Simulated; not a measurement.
# Cu4La2, r2SCAN: a self-consistent calculation at fixed positions

Program: an electronic-structure code (development build), plane waves with its own PAW datasets. The cell is strained, with displaced atoms. It was generated, and needn't be a real material.

## Input

Lengths are in Å, energies in eV and positions fractional. Keys for the starting density, mixing and convergence are left out.

```yaml
crystal:
  lattice:
    - [4.294194, 0.029699, -0.023596]
    - [-2.142047, 3.863405, 3.952332]
    - [2.100707, -3.764019, 3.830478]
  atoms:
    - { symbol: Cu, position: [0.36194, 0.098212, 0.438946] }
    - { symbol: Cu, position: [0.327241, 0.581736, 0.933211] }
    - { symbol: Cu, position: [0.744993, 0.445288, 0.067746] }
    - { symbol: Cu, position: [0.687413, 0.898864, 0.579287] }
    - { symbol: La, position: [0.947844, 0.058215, 0.031579] }
    - { symbol: La, position: [0.995642, 0.509809, 0.517389] }
kpoints:
  mp_grid: { grid: [5, 3, 4], shift: [0.0, 0.0, 0.0] }
magnetization:
  spin_polarized: false
scf:
  occupations: { method: fermi_dirac }
  lower_state_search: "off"
hamiltonian:
  pseudopotentials: { kind: paw }
  xc: r2scan
basis:
  ecutwfc: 500
```

## Result

- Free energy: -39054.7058 eV per cell, -6509.1176 eV per atom (its zero depends on the PAW datasets)
- Energy extrapolated to zero smearing: -39054.6403 eV per cell
- Valence electrons: 98
- k-points at the start of the run: 31
- Spin: not polarised

Electrons near each atom are the smooth valence density's integral over a sphere (radii in Å: Cu 1.40, La 1.40). The spheres may overlap, only waves up to 11 Å⁻¹ are summed, and the values aren't ionic charges.

| Atom | Electrons |
|---|---|
| Cu 1 | 18.55 |
| Cu 2 | 18.71 |
| Cu 3 | 18.74 |
| Cu 4 | 18.56 |
| La 5 | 8.24 |
| La 6 | 8.22 |

Long-wave Fourier components of the smooth valence density, as its integral over the cell times exp(-iG·r), in electrons:

| h k l | d, Å | Re | Im |
|---|---|---|---|
| 0 1 0 | 5.528 | -3.88 | 0.62 |
| 0 0 1 | 5.388 | 0.20 | 1.03 |
| 0 1 1 | 3.890 | -53.3 | 0.25 |
| 0 1 -1 | 3.827 | -25.3 | 0.02 |
| 1 -1 0 | 3.777 | -4.18 | 3.39 |
| 1 0 0 | 3.767 | -13.6 | 6.35 |
| 1 0 1 | 3.742 | 8.41 | -0.78 |
| 1 -1 1 | 3.723 | -22.7 | 8.54 |
| 0 2 0 | 2.764 | 32.7 | -5.58 |
| 1 -2 0 | 2.720 | 38.3 | -0.69 |
| 1 1 1 | 2.710 | 31.5 | -7.26 |
| 1 1 0 | 2.709 | -8.59 | -1.60 |
| 1 -1 -1 | 2.702 | 21.8 | 1.15 |
| 0 0 2 | 2.694 | 41.9 | -4.04 |

This state isn't known to be the ground state.
